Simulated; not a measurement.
# GdH2, PBE: a self-consistent calculation at fixed positions

Program: an electronic-structure code (development build), plane waves with its own PAW datasets. The cell is strained, with displaced atoms. It was generated, and needn't be a real material.

## Input

Lengths are in Å, energies in eV and positions fractional. Keys for the starting density, mixing and convergence are left out.

```yaml
crystal:
  lattice:
    - [0.00149, 2.677555, 2.681896]
    - [2.680365, 0.001565, 2.681821]
    - [2.682352, 2.679467, -0.000422]
  atoms:
    - { symbol: Gd, position: [0.014105, 0.989463, 0.011489] }
    - { symbol: H, position: [0.19417, 0.286675, 0.294182] }
    - { symbol: H, position: [0.729234, 0.785517, 0.727584] }
kpoints:
  mp_grid: { grid: [6, 6, 6], shift: [0.5, 0.0, 0.5] }
magnetization:
  spin_polarized: false
scf:
  occupations: { method: fermi_dirac }
  lower_state_search: "off"
hamiltonian:
  pseudopotentials: { kind: paw }
  xc: pbe
basis:
  ecutwfc: 420
```

## Result

- Free energy: -9358.7333 eV per cell, -3119.5778 eV per atom (its zero depends on the PAW datasets)
- Energy extrapolated to zero smearing: -9358.3464 eV per cell
- Valence electrons: 20
- k-points at the start of the run: 108
- Spin: not polarised

Electrons near each atom are the smooth valence density's integral over a sphere (radii in Å: Gd 1.40, H 0.66). The spheres may overlap, only waves up to 11 Å⁻¹ are summed, and the values aren't ionic charges.

| Atom | Electrons |
|---|---|
| Gd 1 | 15.84 |
| H 2 | 0.68 |
| H 3 | 0.68 |

Long-wave Fourier components of the smooth valence density, as the integral over the cell of the density times exp(-iG·r), in electrons:

| h k l | d, Å | Re | Im |
|---|---|---|---|
| 0 0 1 | 3.096 | 10.4 | -0.76 |
| 1 1 1 | 3.096 | 10.9 | -1.03 |
| 1 0 0 | 3.094 | 10.9 | -0.90 |
| 0 1 0 | 3.093 | 10.8 | 0.70 |
| 1 1 0 | 2.682 | 8.12 | -0.23 |
| 0 1 1 | 2.681 | 8.20 | 0.36 |
| 1 0 1 | 2.678 | 8.01 | -1.78 |
| 1 0 -1 | 1.896 | 6.91 | 0.16 |
| 1 2 1 | 1.896 | 6.94 | -0.42 |
| 1 1 2 | 1.896 | 6.85 | -1.12 |
| 0 1 -1 | 1.895 | 6.89 | 0.70 |
| 2 1 1 | 1.895 | 6.86 | -0.95 |
| 1 -1 0 | 1.893 | 6.80 | -0.54 |
| 1 1 -1 | 1.617 | 4.61 | 0.23 |

This state isn't known to be the ground state. Spin polarisation was switched off, and a magnetic state may lie much lower.
